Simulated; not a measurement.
# Cd14Se14, r2SCAN: a self-consistent calculation at fixed positions

Program: an electronic-structure code (development build), plane waves with its own PAW datasets. The cell is a slab in vacuum. It was generated, and needn't be a real material.

## Input

Lengths are in Å, energies in eV and positions fractional. Keys for the starting density, mixing and convergence are left out.

```yaml
crystal:
  lattice:
    - [6.947899, 0.0, 0.0]
    - [-0.032526, 4.262569, 0.0]
    - [0.0, 0.0, 41.72534408]
  atoms:
    - { symbol: Cd, position: [0.023325, 0.81547, 0.26623757] }
    - { symbol: Cd, position: [0.000535, 0.28179, 0.35214842] }
    - { symbol: Cd, position: [0.021511, 0.719791, 0.4438437] }
    - { symbol: Cd, position: [0.042026, 0.282506, 0.52882459] }
    - { symbol: Cd, position: [0.058606, 0.805837, 0.62200636] }
    - { symbol: Cd, position: [0.029793, 0.208979, 0.70007617] }
    - { symbol: Cd, position: [0.121707, 0.790491, 0.79351941] }
    - { symbol: Cd, position: [0.488692, 0.761795, 0.20723143] }
    - { symbol: Cd, position: [0.51506, 0.26937, 0.29982628] }
    - { symbol: Cd, position: [0.508267, 0.740829, 0.38334788] }
    - { symbol: Cd, position: [0.571957, 0.211147, 0.47051812] }
    - { symbol: Cd, position: [0.557109, 0.799663, 0.56544865] }
    - { symbol: Cd, position: [0.556229, 0.304651, 0.64837693] }
    - { symbol: Cd, position: [0.574619, 0.744716, 0.7346524] }
    - { symbol: Se, position: [0.387037, 0.694518, 0.26434968] }
    - { symbol: Se, position: [0.446288, 0.253496, 0.35709725] }
    - { symbol: Se, position: [0.383314, 0.739977, 0.43843749] }
    - { symbol: Se, position: [0.392372, 0.248501, 0.52768034] }
    - { symbol: Se, position: [0.415187, 0.740774, 0.61785395] }
    - { symbol: Se, position: [0.415119, 0.281243, 0.70867685] }
    - { symbol: Se, position: [0.449643, 0.720355, 0.79628688] }
    - { symbol: Se, position: [0.851888, 0.704608, 0.20371312] }
    - { symbol: Se, position: [0.89193, 0.217525, 0.28940967] }
    - { symbol: Se, position: [0.924514, 0.749687, 0.38226519] }
    - { symbol: Se, position: [0.906958, 0.275194, 0.47532062] }
    - { symbol: Se, position: [0.892973, 0.68762, 0.55945952] }
    - { symbol: Se, position: [0.934217, 0.32259, 0.65330897] }
    - { symbol: Se, position: [0.942566, 0.746401, 0.73223596] }
kpoints:
  mp_grid: { grid: [3, 4, 1], shift: [0.5, 0.5, 0.0] }
magnetization:
  spin_polarized: false
scf:
  occupations: { method: fermi_dirac, width: 0.1309 }
  lower_state_search: "off"
hamiltonian:
  pseudopotentials: { kind: paw }
  xc: r2scan
efield:
  axis: 3
  dipole_correction: true
  amplitude: -0.131
basis:
  ecutwfc: 500
```

## Result

- Free energy: -192458.0415 eV per cell, -6873.5015 eV per atom (its zero depends on the PAW datasets)
- Energy extrapolated to zero smearing: -192457.9720 eV per cell
- Valence electrons: 504
- k-points at the start of the run: 6
- Spin: not polarised

Electrons near each atom are the smooth valence density's integral over a sphere (radii in Å: Cd 1.40, Se 1.40). The spheres may overlap, only waves up to 11 Å⁻¹ are summed, and the values aren't ionic charges.

| Atom | Electrons |
|---|---|
| Cd 1 | 18.95 |
| Cd 2 | 18.73 |
| Cd 3 | 18.80 |
| Cd 4 | 18.95 |
| Cd 5 | 18.72 |
| Cd 6 | 19.16 |
| Cd 7 | 18.68 |
| Cd 8 | 18.65 |
| Cd 9 | 18.79 |
| Cd 10 | 18.92 |
| Cd 11 | 18.76 |
| Cd 12 | 18.83 |
| Cd 13 | 18.73 |
| Cd 14 | 18.76 |
| Se 15 | 15.17 |
| Se 16 | 15.31 |
| Se 17 | 15.16 |
| Se 18 | 15.13 |
| Se 19 | 15.28 |
| Se 20 | 15.11 |
| Se 21 | 15.05 |
| Se 22 | 14.85 |
| Se 23 | 15.36 |
| Se 24 | 15.16 |
| Se 25 | 15.38 |
| Se 26 | 15.23 |
| Se 27 | 15.53 |
| Se 28 | 15.15 |

Long-wave Fourier components of the smooth valence density, as its integral over the cell times exp(-iG·r), in electrons:

| h k l | d, Å | Re | Im |
|---|---|---|---|
| 0 0 1 | 41.725 | -241 | 2.20 |
| 0 0 2 | 20.863 | -86.3 | -1.85 |
| 0 0 3 | 13.908 | 40.9 | -1.82 |
| 0 0 4 | 10.431 | 52.5 | 6.34 |
| 0 0 5 | 8.345 | 6.93 | -5.47 |
| 0 0 6 | 6.954 | -13.5 | -2.45 |
| 1 0 0 | 6.948 | -4.02 | 1.01 |
| 1 0 1 | 6.853 | 12.4 | 0.99 |
| 1 0 -1 | 6.853 | -23.8 | -13.3 |
| 1 0 2 | 6.592 | 20.4 | 3.45 |
| 1 0 -2 | 6.592 | -5.36 | 7.39 |
| 1 0 3 | 6.215 | -3.35 | 2.57 |
| 1 0 -3 | 6.215 | 13.2 | 6.89 |
| 0 0 7 | 5.961 | -19.0 | 7.24 |

This state isn't known to be the ground state.
